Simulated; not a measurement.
# CNH3, PBE: a self-consistent calculation at fixed positions

Program: an electronic-structure code (development build), plane waves with its own PAW datasets. The system is an isolated atom, molecule or cluster in a periodic box.

## Input

Lengths are in Å, energies in eV and positions fractional. Keys for the starting density, mixing and convergence are left out.

```yaml
crystal:
  lattice:
    - [11.601104, 0.0, 0.0]
    - [0.0, 10.775341, 0.0]
    - [0.0, 0.0, 10.835558]
  atoms:
    - { symbol: C, position: [0.546838399, 0.504896848, 0.508967942] }
    - { symbol: "N", position: [0.439750274, 0.49903088, 0.487281803] }
    - { symbol: H, position: [0.599377286, 0.568675741, 0.469768009] }
    - { symbol: H, position: [0.581342225, 0.431324259, 0.571072787] }
    - { symbol: H, position: [0.400622714, 0.566721961, 0.428927213] }
kpoints:
  mp_grid: { grid: [1, 1, 1], shift: [0.0, 0.0, 0.0] }
magnetization:
  spin_polarized: false
scf:
  occupations: { method: fixed }
  lower_state_search: "off"
hamiltonian:
  pseudopotentials: { kind: paw }
  xc: pbe
basis:
  ecutwfc: 420
```

## Result

- Free energy: -681.9717 eV per cell, -136.3943 eV per atom (its zero depends on the PAW datasets)
- Valence electrons: 12
- k-points at the start of the run: 1
- Spin: not polarised

Electrons near each atom are the smooth valence density's integral over a sphere (radii in Å: C 1.06, N 1.02, H 0.66). The spheres may overlap, only waves up to 11 Å⁻¹ are summed, and the values aren't ionic charges.

| Atom | Electrons |
|---|---|
| C 1 | 4.84 |
| N 2 | 5.33 |
| H 3 | 0.98 |
| H 4 | 0.85 |
| H 5 | 0.88 |

Long-wave Fourier components of the smooth valence density, as its integral over the cell times exp(-iG·r), in electrons:

| h k l | d, Å | Re | Im |
|---|---|---|---|
| 1 0 0 | 11.601 | -10.6 | -0.34 |
| 0 0 1 | 10.836 | -11.3 | -0.29 |
| 0 1 0 | 10.775 | -11.3 | 0.35 |
| 1 0 1 | 7.919 | 9.59 | 0.56 |
| 1 0 -1 | 7.919 | 10.5 | 0.10 |
| 1 1 0 | 7.895 | 10.1 | 0.09 |
| 1 -1 0 | 7.895 | 9.97 | 0.65 |
| 0 1 1 | 7.641 | 11.0 | -0.07 |
| 0 1 -1 | 7.641 | 10.4 | -0.61 |
| 1 1 1 | 6.381 | -9.38 | -0.27 |
| 1 1 -1 | 6.381 | -9.69 | 0.09 |
| 1 -1 1 | 6.381 | -8.78 | -0.89 |
| 1 -1 -1 | 6.381 | -10.2 | -0.38 |
| 2 0 0 | 5.801 | 7.13 | 0.58 |

This state isn't known to be the ground state.
